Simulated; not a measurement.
# Ge4B2Li8, PBE: a self-consistent calculation at fixed positions

Program: an electronic-structure code (development build), plane waves with its own PAW datasets. The cell is a slab in vacuum. It was generated, and needn't be a real material.

## Input

Lengths are in Å, energies in eV and positions fractional. Keys for the starting density, mixing and convergence are left out.

```yaml
crystal:
  lattice:
    - [4.459816, 0.0, 0.0]
    - [-2.295994, -6.383838, 0.0]
    - [0.0, 0.0, 17.173357]
  atoms:
    - { symbol: Ge, position: [0.694618, 0.144914, 0.129986] }
    - { symbol: Ge, position: [0.101394, 0.000593, 0.359355] }
    - { symbol: Ge, position: [0.514328, 0.732096, 0.107644] }
    - { symbol: Ge, position: [0.972582, 0.604718, 0.332535] }
    - { symbol: B, position: [0.279589, 0.314335, 0.078953] }
    - { symbol: B, position: [0.684996, 0.196695, 0.294649] }
    - { symbol: Li, position: [0.895395, 0.480473, 0.019853] }
    - { symbol: Li, position: [0.311588, 0.358229, 0.231535] }
    - { symbol: Li, position: [0.129702, 0.010452, 0.194562] }
    - { symbol: Li, position: [0.618738, 0.107486, 0.001044] }
    - { symbol: Li, position: [0.028791, 0.961916, 0.035766] }
    - { symbol: Li, position: [0.536863, 0.828051, 0.259257] }
    - { symbol: Li, position: [0.896861, 0.523437, 0.162037] }
    - { symbol: Li, position: [0.275885, 0.389445, 0.387261] }
kpoints:
  mp_grid: { grid: [4, 3, 1], shift: [0.5, 0.5, 0.0] }
magnetization:
  spin_polarized: false
scf:
  occupations: { method: fermi_dirac }
  lower_state_search: "off"
hamiltonian:
  pseudopotentials: { kind: paw }
  xc: pbe
basis:
  ecutwfc: 420
```

## Result

- Free energy: -19124.4141 eV per cell, -1366.0296 eV per atom (its zero depends on the PAW datasets)
- Energy extrapolated to zero smearing: -19124.3321 eV per cell
- Valence electrons: 86
- k-points at the start of the run: 6
- Spin: not polarised

Electrons near each atom are the smooth valence density's integral over a sphere (radii in Å: Ge 1.40, B 1.15, Li 1.40). The spheres may overlap, only waves up to 11 Å⁻¹ are summed, and the values aren't ionic charges.

| Atom | Electrons |
|---|---|
| Ge 1 | 12.91 |
| Ge 2 | 12.64 |
| Ge 3 | 12.77 |
| Ge 4 | 12.73 |
| B 5 | 2.23 |
| B 6 | 2.15 |
| Li 7 | 2.51 |
| Li 8 | 2.68 |
| Li 9 | 2.74 |
| Li 10 | 2.77 |
| Li 11 | 2.74 |
| Li 12 | 2.75 |
| Li 13 | 2.74 |
| Li 14 | 2.60 |

Long-wave Fourier components of the smooth valence density, as its integral over the cell times exp(-iG·r), in electrons:

| h k l | d, Å | Re | Im |
|---|---|---|---|
| 0 0 1 | 17.173 | 15.5 | -59.7 |
| 0 0 2 | 8.587 | -8.59 | -6.47 |
| 0 1 0 | 6.384 | 8.44 | 3.26 |
| 0 1 1 | 5.984 | 6.00 | -7.44 |
| 0 1 -1 | 5.984 | -0.81 | 2.42 |
| 0 0 3 | 5.724 | 13.3 | -24.5 |
| 0 1 2 | 5.123 | -1.87 | -4.19 |
| 0 1 -2 | 5.123 | 5.19 | 0.87 |
| 0 0 4 | 4.293 | -31.0 | -19.6 |
| 0 1 3 | 4.262 | 0.46 | 0.15 |
| 0 1 -3 | 4.262 | -4.60 | 11.7 |
| 1 -1 0 | 4.224 | -5.75 | -0.79 |
| 1 0 0 | 4.197 | 6.07 | 5.09 |
| 1 -1 1 | 4.101 | -10.6 | 19.7 |

This state isn't known to be the ground state.
